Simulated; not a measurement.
# YCuO2, PBE0: a self-consistent calculation at fixed positions

Program: an electronic-structure code (development build), plane waves with its own PAW datasets. The cell is a known structure type with other elements put in, at an estimated volume. It was generated, and needn't be a real material.

## Input

Lengths are in Å, energies in eV and positions fractional. Keys for the starting density, mixing and convergence are left out.

```yaml
crystal:
  lattice:
    - [3.88368605, 0.0, 0.0]
    - [0.0, 3.88368605, 0.0]
    - [0.0, 0.0, 3.20003045]
  atoms:
    - { symbol: "Y", position: [0.5, 0.5, 0.5] }
    - { symbol: Cu, position: [0.0, 0.0, 0.0] }
    - { symbol: O, position: [0.0, 0.5, 0.0] }
    - { symbol: O, position: [0.5, 0.0, 0.0] }
kpoints:
  mp_grid: { grid: [3, 3, 4], shift: [0, 0, 0] }
magnetization:
  spin_polarized: false
scf:
  occupations: { method: fermi_dirac }
hamiltonian:
  pseudopotentials: { kind: paw }
  xc: pbe0
basis:
  ecutwfc: 420
```

## Result

The hybrid ran on the mesh above. Its free energy and density were then corrected to a 5×5×6 mesh, by adding the change that a PBE run showed between the two meshes.

- Free energy: -11612.5771 eV per cell, -2903.1443 eV per atom (its zero depends on the PAW datasets)
- Valence electrons: 42
- k-points at the start of the run: 9
- Spin: not polarised

Electrons near each atom are the smooth valence density's integral over a sphere (radii in Å: Y 1.40, Cu 1.40, O 0.95). The spheres may overlap, only waves up to 11 Å⁻¹ are summed, and the values aren't ionic charges.

| Atom | Electrons |
|---|---|
| Y 1 | 8.80 |
| Cu 2 | 19.39 |
| O 3 | 5.76 |
| O 4 | 5.76 |

Long-wave Fourier components of the smooth valence density, as the integral over the cell of the density times exp(-iG·r), in electrons:

| h k l | d, Å | Re | Im |
|---|---|---|---|
| 0 1 0 | 3.884 | 9.42 | 0.00 |
| 1 0 0 | 3.884 | 9.42 | 0.00 |
| 0 0 1 | 3.200 | 18.8 | 0.00 |
| 1 1 0 | 2.746 | 10.2 | 0.00 |
| 1 -1 0 | 2.746 | 10.2 | 0.00 |
| 0 1 1 | 2.470 | 17.3 | 0.00 |
| 0 1 -1 | 2.470 | 17.3 | 0.00 |
| 1 0 1 | 2.470 | 17.3 | 0.00 |
| 1 0 -1 | 2.470 | 17.3 | 0.00 |
| 1 1 1 | 2.084 | 2.35 | 0.00 |
| 1 1 -1 | 2.084 | 2.35 | 0.00 |
| 1 -1 1 | 2.084 | 2.35 | 0.00 |
| 1 -1 -1 | 2.084 | 2.35 | 0.00 |
| 0 2 0 | 1.942 | 19.7 | 0.00 |

This state isn't known to be the ground state.
